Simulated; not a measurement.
# Bi2Pr6, a composed functional: a self-consistent calculation at fixed positions

Program: an electronic-structure code (development build), plane waves with its own PAW datasets. The cell is a known structure type with other elements put in, at an estimated volume. It was generated, and needn't be a real material.

## Input

Lengths are in Å, energies in eV and positions fractional. Keys for the starting density, mixing and convergence are left out.

```yaml
crystal:
  lattice:
    - [5.880344, 0.0, 0.0]
    - [-2.940172, 5.092531, 0.0]
    - [0.0, 0.0, 10.421205]
  atoms:
    - { symbol: Bi, position: [0.3333, 0.6667, 0.25] }
    - { symbol: Bi, position: [0.6666, 0.3333, 0.75] }
    - { symbol: Pr, position: [0.0, 0.0, 0.25] }
    - { symbol: Pr, position: [0.0, 0.0, 0.75] }
    - { symbol: Pr, position: [0.3333, 0.6667, 0.583] }
    - { symbol: Pr, position: [0.6666, 0.3333, 0.083] }
    - { symbol: Pr, position: [0.3333, 0.6667, 0.917] }
    - { symbol: Pr, position: [0.6667, 0.3334, 0.417] }
kpoints:
  mp_grid: { grid: [4, 4, 2], shift: [0.0, 0.0, 0.5] }
magnetization:
  spin_polarized: false
scf:
  occupations: { method: fermi_dirac }
hamiltonian:
  pseudopotentials: { kind: paw }
  xc: { exchange: r2scan, correlation: pbesol }
basis:
  ecutwfc: 500
```

## Result

- Free energy: -66598.1352 eV per cell, -8324.7669 eV per atom (its zero depends on the PAW datasets)
- Energy extrapolated to zero smearing: -66597.1262 eV per cell
- Valence electrons: 108
- k-points at the start of the run: 16
- Spin: not polarised

Electrons near each atom are the smooth valence density's integral over a sphere (radii in Å: Bi 1.40, Pr 1.40). The spheres may overlap, only waves up to 11 Å⁻¹ are summed, and the values aren't ionic charges.

| Atom | Electrons |
|---|---|
| Bi 1 | 12.91 |
| Bi 2 | 12.91 |
| Pr 3 | 10.36 |
| Pr 4 | 10.36 |
| Pr 5 | 10.40 |
| Pr 6 | 10.40 |
| Pr 7 | 10.40 |
| Pr 8 | 10.40 |

Long-wave Fourier components of the smooth valence density, as its integral over the cell times exp(-iG·r), in electrons:

| h k l | d, Å | Re | Im |
|---|---|---|---|
| 0 0 2 | 5.211 | -23.7 | 0.00 |
| 0 1 0 | 5.093 | -11.7 | 0.00 |
| 1 0 0 | 5.093 | -11.7 | -0.01 |
| 1 -1 0 | 5.093 | -11.7 | -0.01 |
| 0 1 1 | 4.575 | 4.39 | 0.00 |
| 0 1 -1 | 4.575 | -4.38 | 0.00 |
| 1 0 1 | 4.575 | -4.38 | -0.01 |
| 1 0 -1 | 4.575 | 4.38 | 0.00 |
| 1 -1 1 | 4.575 | 4.38 | 0.00 |
| 1 -1 -1 | 4.575 | -4.38 | 0.00 |
| 0 1 2 | 3.642 | -11.3 | 0.00 |
| 0 1 -2 | 3.642 | -11.3 | 0.00 |
| 1 0 2 | 3.642 | -11.3 | 0.01 |
| 1 0 -2 | 3.642 | -11.3 | 0.00 |

This state isn't known to be the ground state.
